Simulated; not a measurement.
# F6CoTa, PBE: a self-consistent calculation at fixed positions

Program: an electronic-structure code (development build), plane waves with its own PAW datasets. The cell is a known structure type with other elements put in, then strained and with its atoms displaced. It was generated, and needn't be a real material.

## Input

Lengths are in Å, energies in eV and positions fractional. Keys for the starting density, mixing and convergence are left out.

```yaml
crystal:
  lattice:
    - [2.784299, 4.823474, 0.000449]
    - [-2.785274, 4.824037, -0.000405]
    - [0.001072, -3.215815, 4.868862]
  atoms:
    - { symbol: F, position: [0.350096, 0.194168, 0.288655] }
    - { symbol: F, position: [0.740858, 0.33184, 0.255762] }
    - { symbol: F, position: [0.15821, 0.76477, 0.27641] }
    - { symbol: F, position: [0.637553, 0.847181, 0.717263] }
    - { symbol: F, position: [0.251133, 0.675252, 0.753677] }
    - { symbol: F, position: [0.823104, 0.290895, 0.737138] }
    - { symbol: Co, position: [0.000679, 0.015095, 0.014057] }
    - { symbol: Ta, position: [0.502995, 0.510758, 0.530325] }
kpoints:
  mp_grid: { grid: [4, 4, 4], shift: [0.0, 0.0, 0.5] }
magnetization:
  spin_polarized: false
scf:
  occupations: { method: fermi_dirac }
  lower_state_search: "off"
hamiltonian:
  pseudopotentials: { kind: paw }
  xc: pbe
basis:
  ecutwfc: 420
```

## Result

- Free energy: -19910.9839 eV per cell, -2488.8730 eV per atom (its zero depends on the PAW datasets)
- Energy extrapolated to zero smearing: -19910.8437 eV per cell
- Valence electrons: 72
- k-points at the start of the run: 32
- Spin: not polarised

Electrons near each atom are the smooth valence density's integral over a sphere (radii in Å: F 0.96, Co 1.39, Ta 1.40). The spheres may overlap, only waves up to 11 Å⁻¹ are summed, and the values aren't ionic charges.

| Atom | Electrons |
|---|---|
| F 1 | 6.72 |
| F 2 | 6.69 |
| F 3 | 6.69 |
| F 4 | 6.71 |
| F 5 | 6.72 |
| F 6 | 6.77 |
| Co 7 | 16.12 |
| Ta 8 | 11.68 |

Long-wave Fourier components of the smooth valence density, as its integral over the cell times exp(-iG·r), in electrons:

| h k l | d, Å | Re | Im |
|---|---|---|---|
| 0 0 1 | 4.869 | 1.08 | 0.43 |
| 1 1 -1 | 4.580 | 3.32 | -0.19 |
| 1 0 0 | 4.580 | 3.63 | 0.14 |
| 0 1 0 | 4.580 | 4.38 | -1.17 |
| 0 1 -1 | 4.026 | 30.4 | 1.50 |
| 1 1 0 | 4.025 | 31.2 | -2.11 |
| 1 0 -1 | 4.024 | 30.6 | 3.58 |
| 1 0 1 | 2.912 | 12.4 | -2.81 |
| 1 1 -2 | 2.912 | 11.8 | 1.82 |
| 0 1 1 | 2.911 | 8.90 | -4.12 |
| 1 2 -1 | 2.785 | 8.07 | 2.61 |
| 1 -1 0 | 2.785 | 3.86 | -0.56 |
| 2 1 -1 | 2.785 | 3.35 | 0.03 |
| 0 1 -2 | 2.499 | 6.36 | -0.12 |

This state isn't known to be the ground state.
